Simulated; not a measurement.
# Y2B2Cl2, PBE: a self-consistent calculation at fixed positions

Program: an electronic-structure code (development build), plane waves with its own PAW datasets. The cell is a known structure type with other elements put in, at an estimated volume. It was generated, and needn't be a real material.

## Input

Lengths are in Å, energies in eV and positions fractional. Keys for the starting density, mixing and convergence are left out.

```yaml
crystal:
  lattice:
    - [3.927413, 0.0, 0.0]
    - [0.0, 3.927413, 0.0]
    - [0.0, 0.0, 6.638264]
  atoms:
    - { symbol: "Y", position: [0.0, 0.5, 0.18] }
    - { symbol: "Y", position: [0.5, 0.0, 0.82] }
    - { symbol: B, position: [0.0, 0.0, 0.0] }
    - { symbol: B, position: [0.5, 0.5, 0.0] }
    - { symbol: Cl, position: [0.0, 0.5, 0.64] }
    - { symbol: Cl, position: [0.5, 0.0, 0.36] }
kpoints:
  mp_grid: { grid: [5, 5, 3], shift: [0.5, 0.5, 0.5] }
magnetization:
  spin_polarized: false
scf:
  occupations: { method: fermi_dirac }
  lower_state_search: "off"
hamiltonian:
  pseudopotentials: { kind: paw }
  xc: pbe
basis:
  ecutwfc: 420
```

## Result

- Free energy: -10168.7275 eV per cell, -1694.7879 eV per atom (its zero depends on the PAW datasets)
- Energy extrapolated to zero smearing: -10168.6797 eV per cell
- Valence electrons: 42
- k-points at the start of the run: 12
- Spin: not polarised

Electrons near each atom are the smooth valence density's integral over a sphere (radii in Å: Y 1.40, B 1.15, Cl 1.28). The spheres may overlap, only waves up to 11 Å⁻¹ are summed, and the values aren't ionic charges.

| Atom | Electrons |
|---|---|
| Y 1 | 9.27 |
| Y 2 | 9.27 |
| B 3 | 2.78 |
| B 4 | 2.78 |
| Cl 5 | 6.23 |
| Cl 6 | 6.23 |

Long-wave Fourier components of the smooth valence density, as its integral over the cell times exp(-iG·r), in electrons:

| h k l | d, Å | Re | Im |
|---|---|---|---|
| 0 0 1 | 6.638 | 5.34 | 0.00 |
| 0 1 1 | 3.380 | 0.00 | 4.54 |
| 0 1 -1 | 3.380 | 0.00 | -4.54 |
| 1 0 1 | 3.380 | 0.00 | -4.54 |
| 1 0 -1 | 3.380 | 0.00 | 4.54 |
| 0 0 2 | 3.319 | -5.51 | 0.00 |
| 1 1 0 | 2.777 | -13.5 | 0.00 |
| 1 -1 0 | 2.777 | -13.5 | 0.00 |
| 1 1 1 | 2.562 | 1.82 | 0.00 |
| 1 1 -1 | 2.562 | 1.82 | 0.00 |
| 1 -1 1 | 2.562 | 1.82 | 0.00 |
| 1 -1 -1 | 2.562 | 1.82 | 0.00 |
| 0 1 2 | 2.535 | 0.00 | 11.8 |
| 0 1 -2 | 2.535 | 0.00 | -11.8 |

This state isn't known to be the ground state.
